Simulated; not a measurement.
# Sn2Pr2O4, PBE +U: a self-consistent calculation at fixed positions

Program: an electronic-structure code (development build), plane waves with its own PAW datasets. The cell is a known structure type with other elements put in, at an estimated volume. It was generated, and needn't be a real material.

## Input

Lengths are in Å, energies in eV and positions fractional. Keys for the starting density, mixing and convergence are left out.

```yaml
crystal:
  lattice:
    - [0.0, 4.80468621, 0.0]
    - [4.80468621, 0.0, 0.0]
    - [2.40234261, 2.40234261, -5.12953421]
  atoms:
    - { symbol: Sn, position: [0.0, 0.0, 0.0] }
    - { symbol: Sn, position: [0.75, 0.25, 0.5] }
    - { symbol: Pr, position: [0.5, 0.5, 0.0] }
    - { symbol: Pr, position: [0.25, 0.75, 0.5] }
    - { symbol: O, position: [0.25, 0.25, 0.5] }
    - { symbol: O, position: [0.0, 0.5, 0.0] }
    - { symbol: O, position: [0.5, 0.0, 0.0] }
    - { symbol: O, position: [0.75, 0.75, 0.5] }
kpoints:
  mp_grid: { grid: [4, 4, 4], shift: [0.0, 0.0, 0.0] }
magnetization:
  spin_polarized: true
scf:
  occupations: { method: fermi_dirac }
hamiltonian:
  pseudopotentials: { kind: paw }
  xc: pbe
  hubbard:
    projectors: all-electron-ortho-atomic
    sites: [{ species: Pr, l: f, u: 7.31, j: 0.53 }]
total_charge: -1
basis:
  ecutwfc: 420
```

## Result

- Free energy: -28172.9827 eV per cell, -3521.6228 eV per atom (its zero depends on the PAW datasets)
- Energy extrapolated to zero smearing: -28172.9012 eV per cell
- Valence electrons: 79
- k-points at the start of the run: 13
- Spin: collinear
- Total spin moment of the cell: about 4.6 μB

Electrons near each atom are the smooth valence density's integral over a sphere (radii in Å: Sn 1.40, Pr 1.40, O 0.95). The spheres may overlap, only waves up to 11 Å⁻¹ are summed, and the values aren't ionic charges. The spin moments are the program's own, from other spheres that don't overlap.

| Atom | Electrons | Spin moment, μB |
|---|---|---|
| Sn 1 | 12.34 | 0.01 |
| Sn 2 | 12.34 | 0.01 |
| Pr 3 | 10.68 | 1.95 |
| Pr 4 | 10.68 | 1.95 |
| O 5 | 5.69 | 0.01 |
| O 6 | 5.69 | 0.01 |
| O 7 | 5.69 | 0.01 |
| O 8 | 5.69 | 0.01 |

Long-wave Fourier components of the smooth valence density, as its integral over the cell times exp(-iG·r), in electrons:

| h k l | d, Å | Re | Im |
|---|---|---|---|
| 0 1 0 | 4.351 | 2.04 | -2.04 |
| 0 1 1 | 4.351 | 2.04 | 2.04 |
| 1 0 0 | 4.351 | 2.04 | 2.04 |
| 1 0 1 | 4.351 | 2.04 | -2.04 |
| 1 1 0 | 2.833 | 8.55 | 0.00 |
| 1 1 2 | 2.833 | 8.55 | 0.00 |
| 1 -1 1 | 2.833 | 8.55 | 0.00 |
| 1 -1 -1 | 2.833 | 8.55 | 0.00 |
| 0 1 2 | 2.786 | 2.60 | -2.60 |
| 0 1 -1 | 2.786 | 2.60 | 2.60 |
| 1 0 2 | 2.786 | 2.60 | 2.60 |
| 1 0 -1 | 2.786 | 2.60 | -2.60 |
| 0 0 2 | 2.565 | 38.7 | 0.00 |
| 0 2 1 | 2.402 | 36.0 | 0.00 |

This state isn't known to be the ground state. An open f shell has many self-consistent states, and a run often ends in a higher one.
